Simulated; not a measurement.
# Ni2Mo2, PBE: a self-consistent calculation at fixed positions

Program: an electronic-structure code (development build), plane waves with its own PAW datasets. The cell is a known structure type with other elements put in, then strained and with its atoms displaced. It was generated, and needn't be a real material.

## Input

Lengths are in Å, energies in eV and positions fractional. Keys for the starting density, mixing and convergence are left out.

```yaml
crystal:
  lattice:
    - [4.303782, -0.13405, 0.13015]
    - [-0.083293, 2.632299, -0.001896]
    - [0.14117, -0.00331, 4.55649]
  atoms:
    - { symbol: Ni, position: [0.260205, 0.49433, 0.655008] }
    - { symbol: Ni, position: [0.728258, 0.497472, 0.312095] }
    - { symbol: Mo, position: [0.229267, 0.000874, 0.180217] }
    - { symbol: Mo, position: [0.781236, 0.98929, 0.830087] }
kpoints:
  mp_grid: { grid: [4, 7, 4], shift: [0.0, 0.5, 0.5] }
magnetization:
  spin_polarized: false
scf:
  occupations: { method: fermi_dirac }
  lower_state_search: "off"
hamiltonian:
  pseudopotentials: { kind: paw }
  xc: pbe
basis:
  ecutwfc: 420
```

## Result

- Free energy: -21591.3080 eV per cell, -5397.8270 eV per atom (its zero depends on the PAW datasets)
- Energy extrapolated to zero smearing: -21591.2446 eV per cell
- Valence electrons: 64
- k-points at the start of the run: 56
- Spin: not polarised

Electrons near each atom are the smooth valence density's integral over a sphere (radii in Å: Ni 1.38, Mo 1.40). The spheres may overlap, only waves up to 11 Å⁻¹ are summed, and the values aren't ionic charges.

| Atom | Electrons |
|---|---|
| Ni 1 | 18.09 |
| Ni 2 | 18.14 |
| Mo 3 | 13.00 |
| Mo 4 | 12.95 |

Long-wave Fourier components of the smooth valence density, as the integral over the cell of the density times exp(-iG·r), in electrons:

| h k l | d, Å | Re | Im |
|---|---|---|---|
| 0 0 1 | 4.550 | -5.22 | -1.86 |
| 1 0 0 | 4.291 | 0.24 | -0.23 |
| 1 0 1 | 3.222 | 12.4 | 4.52 |
| 1 0 -1 | 3.031 | -7.74 | 1.53 |
| 0 1 0 | 2.628 | -12.2 | -0.25 |
| 1 -1 0 | 2.307 | 4.75 | -0.13 |
| 0 1 1 | 2.277 | 15.6 | 1.43 |
| 0 0 2 | 2.275 | -18.8 | -2.21 |
| 0 1 -1 | 2.275 | 15.9 | -0.50 |
| 1 1 0 | 2.181 | 3.29 | 0.12 |
| 2 0 0 | 2.146 | -30.8 | -0.96 |
| 1 -1 1 | 2.084 | -27.1 | -1.58 |
| 1 0 2 | 2.063 | -24.2 | -3.19 |
| 1 -1 -1 | 2.032 | 25.9 | -1.89 |

This state isn't known to be the ground state. Spin polarisation was switched off, and a magnetic state may lie much lower.
